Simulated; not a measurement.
# Fe2Se2, r2SCAN: a self-consistent calculation at fixed positions

Program: an electronic-structure code (development build), plane waves with its own PAW datasets. The cell is a known structure type with other elements put in, then strained and with its atoms displaced. It was generated, and needn't be a real material.

## Input

Lengths are in Å, energies in eV and positions fractional. Keys for the starting density, mixing and convergence are left out.

```yaml
crystal:
  lattice:
    - [1.876913, 3.268909, 0.004993]
    - [-1.870192, 3.265029, 0.002326]
    - [0.003895, 0.006171, 5.495953]
  atoms:
    - { symbol: Fe, position: [0.022244, 0.972977, 0.014861] }
    - { symbol: Fe, position: [0.970606, 0.037119, 0.503715] }
    - { symbol: Se, position: [0.357383, 0.344958, 0.23699] }
    - { symbol: Se, position: [0.670843, 0.64083, 0.738989] }
kpoints:
  mp_grid: { grid: [6, 6, 4], shift: [0.0, 0.5, 0.0] }
magnetization:
  spin_polarized: false
scf:
  occupations: { method: gaussian, width: 0.0138 }
  lower_state_search: "off"
hamiltonian:
  pseudopotentials: { kind: paw }
  xc: r2scan
basis:
  ecutwfc: 500
```

## Result

- Free energy: -19926.7470 eV per cell, -4981.6867 eV per atom (its zero depends on the PAW datasets)
- Energy extrapolated to zero smearing: -19926.7467 eV per cell
- Valence electrons: 64
- k-points at the start of the run: 72
- Spin: not polarised

Electrons near each atom are the smooth valence density's integral over a sphere (radii in Å: Fe 1.40, Se 1.40). The spheres may overlap, only waves up to 11 Å⁻¹ are summed, and the values aren't ionic charges.

| Atom | Electrons |
|---|---|
| Fe 1 | 15.62 |
| Fe 2 | 15.63 |
| Se 3 | 15.19 |
| Se 4 | 15.16 |

Long-wave Fourier components of the smooth valence density, as the integral over the cell of the density times exp(-iG·r), in electrons:

| h k l | d, Å | Re | Im |
|---|---|---|---|
| 0 0 1 | 5.496 | 0.12 | -0.98 |
| 1 1 0 | 3.267 | 16.2 | 0.12 |
| 1 0 0 | 3.253 | 11.0 | 1.67 |
| 0 1 0 | 3.248 | 9.73 | -1.37 |
| 1 1 1 | 2.811 | 19.5 | 0.71 |
| 1 1 -1 | 2.805 | -19.5 | 4.00 |
| 1 0 1 | 2.803 | -17.5 | -4.13 |
| 1 0 -1 | 2.797 | 17.2 | -5.62 |
| 0 1 -1 | 2.796 | 16.3 | 4.70 |
| 0 1 1 | 2.796 | -16.2 | 1.66 |
| 0 0 2 | 2.748 | 1.30 | -5.68 |
| 1 1 2 | 2.105 | 23.2 | -1.65 |
| 1 0 2 | 2.102 | 25.9 | -1.10 |
| 1 1 -2 | 2.101 | 22.6 | 0.90 |

This state isn't known to be the ground state. Spin polarisation was switched off, and a magnetic state may lie much lower.
